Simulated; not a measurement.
# Si2LuRh2, PBE: a self-consistent calculation at fixed positions

Program: an electronic-structure code (development build), plane waves with its own PAW datasets. The cell is strained, with displaced atoms. It was generated, and needn't be a real material.

## Input

Lengths are in Å, energies in eV and positions fractional. Keys for the starting density, mixing and convergence are left out.

```yaml
crystal:
  lattice:
    - [0.029995, 4.034896, -0.037161]
    - [4.03128, 0.029995, -0.116814]
    - [2.173993, 2.07805, -4.944532]
  atoms:
    - { symbol: Si, position: [0.365817, 0.332867, 0.314963] }
    - { symbol: Si, position: [0.62787, 0.600939, 0.735547] }
    - { symbol: Lu, position: [0.022083, 0.035784, 0.031489] }
    - { symbol: Rh, position: [0.757053, 0.24368, 0.499555] }
    - { symbol: Rh, position: [0.246922, 0.757107, 0.462397] }
kpoints:
  mp_grid: { grid: [5, 5, 4], shift: [0.5, 0.5, 0.0] }
magnetization:
  spin_polarized: false
scf:
  occupations: { method: fermi_dirac }
  lower_state_search: "off"
hamiltonian:
  pseudopotentials: { kind: paw }
  xc: pbe
basis:
  ecutwfc: 420
```

## Result

- Free energy: -28813.1542 eV per cell, -5762.6308 eV per atom (its zero depends on the PAW datasets)
- Energy extrapolated to zero smearing: -28813.1068 eV per cell
- Valence electrons: 67
- k-points at the start of the run: 51
- Spin: not polarised

Electrons near each atom are the smooth valence density's integral over a sphere (radii in Å: Si 1.40, Lu 1.40, Rh 1.40). The spheres may overlap, only waves up to 11 Å⁻¹ are summed, and the values aren't ionic charges.

| Atom | Electrons |
|---|---|
| Si 1 | 4.75 |
| Si 2 | 3.90 |
| Lu 3 | 22.88 |
| Rh 4 | 16.93 |
| Rh 5 | 16.97 |

Long-wave Fourier components of the smooth valence density, as its integral over the cell times exp(-iG·r), in electrons:

| h k l | d, Å | Re | Im |
|---|---|---|---|
| 0 0 1 | 4.861 | -8.29 | -7.33 |
| 0 1 1 | 3.798 | 17.5 | -7.86 |
| 1 0 1 | 3.750 | 12.5 | -6.50 |
| 1 0 0 | 3.703 | 17.3 | -2.73 |
| 0 1 0 | 3.645 | 17.3 | -4.75 |
| 1 1 1 | 2.870 | -4.50 | -10.9 |
| 1 -1 0 | 2.830 | -2.12 | 1.25 |
| 0 1 2 | 2.599 | 10.5 | -10.1 |
| 1 0 2 | 2.549 | 19.1 | -7.14 |
| 1 1 2 | 2.532 | 27.9 | -6.57 |
| 1 0 -1 | 2.505 | 17.7 | 0.88 |
| 1 -1 -1 | 2.476 | 31.8 | 1.99 |
| 0 1 -1 | 2.455 | 13.1 | 0.29 |
| 0 0 2 | 2.430 | 29.2 | -1.41 |

This state isn't known to be the ground state.
